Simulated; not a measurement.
# LaReGe3, r2SCAN: a self-consistent calculation at fixed positions

Program: an electronic-structure code (development build), plane waves with its own PAW datasets. The cell is a known structure type with other elements put in, then strained and with its atoms displaced. It was generated, and needn't be a real material.

## Input

Lengths are in Å, energies in eV and positions fractional. Keys for the starting density, mixing and convergence are left out.

```yaml
crystal:
  lattice:
    - [0.045759, 4.453705, 0.004597]
    - [4.455336, 0.045759, -0.001506]
    - [2.252268, 2.244482, -5.172177]
  atoms:
    - { symbol: La, position: [0.030031, 0.031818, 0.009494] }
    - { symbol: Re, position: [0.655495, 0.682628, 0.666013] }
    - { symbol: Ge, position: [0.405329, 0.421275, 0.14602] }
    - { symbol: Ge, position: [0.773043, 0.258662, 0.482235] }
    - { symbol: Ge, position: [0.287024, 0.75535, 0.473626] }
kpoints:
  mp_grid: { grid: [5, 5, 4], shift: [0.5, 0.5, 0.0] }
magnetization:
  spin_polarized: false
scf:
  occupations: { method: cold, width: 0.0465 }
  lower_state_search: "off"
hamiltonian:
  pseudopotentials: { kind: paw }
  xc: r2scan
basis:
  ecutwfc: 500
```

## Result

- Free energy: -30055.6585 eV per cell, -6011.1317 eV per atom (its zero depends on the PAW datasets)
- Energy extrapolated to zero smearing: -30055.6585 eV per cell
- Valence electrons: 68
- k-points at the start of the run: 51
- Spin: not polarised

Electrons near each atom are the smooth valence density's integral over a sphere (radii in Å: La 1.40, Re 1.40, Ge 1.40). The spheres may overlap, only waves up to 11 Å⁻¹ are summed, and the values aren't ionic charges.

| Atom | Electrons |
|---|---|
| La 1 | 8.19 |
| Re 2 | 13.95 |
| Ge 3 | 13.11 |
| Ge 4 | 13.24 |
| Ge 5 | 13.25 |

Long-wave Fourier components of the smooth valence density, as its integral over the cell times exp(-iG·r), in electrons:

| h k l | d, Å | Re | Im |
|---|---|---|---|
| 0 0 1 | 5.174 | -15.2 | -2.91 |
| 1 0 0 | 4.093 | -10.4 | 1.70 |
| 0 1 1 | 4.093 | -9.86 | -5.72 |
| 0 1 0 | 4.090 | -8.60 | 3.34 |
| 1 0 1 | 4.087 | -9.09 | -7.75 |
| 1 1 1 | 3.182 | 2.63 | 1.50 |
| 1 -1 0 | 3.118 | 2.93 | 5.40 |
| 1 0 -1 | 2.729 | 11.3 | -9.53 |
| 0 1 2 | 2.728 | 7.23 | 6.97 |
| 0 1 -1 | 2.726 | 8.83 | -10.3 |
| 1 0 2 | 2.724 | 7.68 | 8.35 |
| 1 1 0 | 2.712 | 21.1 | -3.59 |
| 1 1 2 | 2.709 | 24.1 | -0.55 |
| 1 -1 -1 | 2.672 | 22.7 | -3.83 |

This state isn't known to be the ground state.
